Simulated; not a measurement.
# N4Be4Ca2, r2SCAN: a self-consistent calculation at fixed positions

Program: an electronic-structure code (development build), plane waves with its own PAW datasets. The cell is strained, with displaced atoms. It was generated, and needn't be a real material.

## Input

Lengths are in Å, energies in eV and positions fractional. Keys for the starting density, mixing and convergence are left out.

```yaml
crystal:
  lattice:
    - [-2.826329, 2.812857, 3.482477]
    - [2.824198, -2.797905, 3.468667]
    - [2.825008, 2.796584, -3.47039]
  atoms:
    - { symbol: "N", position: [0.33236, 0.877355, 0.186581] }
    - { symbol: "N", position: [0.840941, 0.640444, 0.480666] }
    - { symbol: "N", position: [0.708631, 0.177159, 0.890251] }
    - { symbol: "N", position: [0.148884, 0.290243, 0.468574] }
    - { symbol: Be, position: [0.833483, 0.36173, 0.228478] }
    - { symbol: Be, position: [0.357665, 0.138312, 0.524021] }
    - { symbol: Be, position: [0.08049, 0.568576, 0.721119] }
    - { symbol: Be, position: [0.631081, 0.86738, 0.489362] }
    - { symbol: Ca, position: [0.262622, 0.238763, 0.033311] }
    - { symbol: Ca, position: [0.771678, 0.759435, 0.979574] }
kpoints:
  mp_grid: { grid: [4, 4, 5], shift: [0.0, 0.0, 0.0] }
magnetization:
  spin_polarized: false
scf:
  occupations: { method: cold, width: 0.0784 }
  lower_state_search: "off"
hamiltonian:
  pseudopotentials: { kind: paw }
  xc: r2scan
basis:
  ecutwfc: 500
```

## Result

- Free energy: -5565.5795 eV per cell, -556.5579 eV per atom (its zero depends on the PAW datasets)
- Energy extrapolated to zero smearing: -5565.5795 eV per cell
- Valence electrons: 48
- k-points at the start of the run: 42
- Spin: not polarised

Electrons near each atom are the smooth valence density's integral over a sphere (radii in Å: N 1.02, Be 1.31, Ca 1.40). The spheres may overlap, only waves up to 11 Å⁻¹ are summed, and the values aren't ionic charges.

| Atom | Electrons |
|---|---|
| N 1 | 4.99 |
| N 2 | 5.17 |
| N 3 | 5.11 |
| N 4 | 5.12 |
| Be 5 | 5.03 |
| Be 6 | 3.95 |
| Be 7 | 3.32 |
| Be 8 | 2.92 |
| Ca 9 | 8.56 |
| Ca 10 | 8.55 |

Long-wave Fourier components of the smooth valence density, as the integral over the cell of the density times exp(-iG·r), in electrons:

| h k l | d, Å | Re | Im |
|---|---|---|---|
| 1 0 -1 | 4.385 | 2.33 | 0.95 |
| 0 1 0 | 4.383 | 1.91 | -2.21 |
| 1 0 0 | 4.375 | 2.19 | 0.88 |
| 0 1 -1 | 4.356 | 4.82 | 0.26 |
| 1 -1 0 | 3.981 | 7.80 | -2.80 |
| 0 0 1 | 3.979 | 8.25 | -3.13 |
| 1 1 -1 | 3.475 | 6.70 | 1.59 |
| 1 -1 -1 | 2.825 | 4.65 | -0.39 |
| 1 -1 1 | 2.805 | 1.98 | -0.36 |
| 2 0 -1 | 2.623 | -13.8 | 1.30 |
| 1 1 0 | 2.621 | -13.6 | -1.60 |
| 1 1 -2 | 2.614 | -11.9 | 1.30 |
| 0 2 -1 | 2.614 | -12.7 | 0.97 |
| 2 -1 -1 | 2.374 | -6.94 | 0.93 |

This state isn't known to be the ground state.
